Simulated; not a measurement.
# Cu4CeAg, a composed functional: a self-consistent calculation at fixed positions

Program: an electronic-structure code (development build), plane waves with its own PAW datasets. The cell is a known structure type with other elements put in, at an estimated volume. It was generated, and needn't be a real material.

## Input

Lengths are in Å, energies in eV and positions fractional. Keys for the starting density, mixing and convergence are left out.

```yaml
crystal:
  lattice:
    - [0.0, 3.610844, 3.610844]
    - [3.610844, 0.0, 3.610844]
    - [3.610844, 3.610844, 0.0]
  atoms:
    - { symbol: Cu, position: [0.62567, 0.62567, 0.62567] }
    - { symbol: Cu, position: [0.12299, 0.62567, 0.62567] }
    - { symbol: Cu, position: [0.62567, 0.62567, 0.12299] }
    - { symbol: Cu, position: [0.62567, 0.12299, 0.62567] }
    - { symbol: Ce, position: [0.25, 0.25, 0.25] }
    - { symbol: Ag, position: [0.0, 0.0, 0.0] }
kpoints:
  mp_grid: { grid: [4, 4, 4], shift: [0.0, 0.0, 0.0] }
magnetization:
  spin_polarized: false
scf:
  occupations: { method: fermi_dirac, width: 0.0107 }
  lower_state_search: standard
hamiltonian:
  pseudopotentials: { kind: paw }
  xc: { exchange: r2scan, correlation: pbesol }
basis:
  ecutwfc: 500
```

## Result

- Free energy: -40756.8223 eV per cell, -6792.8037 eV per atom (its zero depends on the PAW datasets)
- Energy extrapolated to zero smearing: -40756.8198 eV per cell
- Valence electrons: 107
- k-points at the start of the run: 8
- Spin: not polarised

Electrons near each atom are the smooth valence density's integral over a sphere (radii in Å: Cu 1.40, Ce 1.40, Ag 1.40). The spheres may overlap, only waves up to 11 Å⁻¹ are summed, and the values aren't ionic charges.

| Atom | Electrons |
|---|---|
| Cu 1 | 18.66 |
| Cu 2 | 18.66 |
| Cu 3 | 18.66 |
| Cu 4 | 18.66 |
| Ce 5 | 9.35 |
| Ag 6 | 18.09 |

Long-wave Fourier components of the smooth valence density, as its integral over the cell times exp(-iG·r), in electrons:

| h k l | d, Å | Re | Im |
|---|---|---|---|
| 0 0 1 | 4.169 | -7.70 | 16.5 |
| 0 1 0 | 4.169 | -7.70 | 16.5 |
| 1 0 0 | 4.169 | -7.70 | 16.5 |
| 1 1 1 | 4.169 | -7.70 | -16.5 |
| 0 1 1 | 3.611 | 7.77 | 0.00 |
| 1 0 1 | 3.611 | 7.77 | 0.00 |
| 1 1 0 | 3.611 | 7.77 | 0.00 |
| 0 1 -1 | 2.553 | 14.3 | 0.00 |
| 1 0 -1 | 2.553 | 14.3 | 0.00 |
| 1 1 2 | 2.553 | 14.3 | 0.00 |
| 1 2 1 | 2.553 | 14.3 | 0.00 |
| 1 -1 0 | 2.553 | 14.3 | 0.00 |
| 2 1 1 | 2.553 | 14.3 | 0.00 |
| 0 1 2 | 2.177 | 26.5 | 19.1 |

This state isn't known to be the ground state.
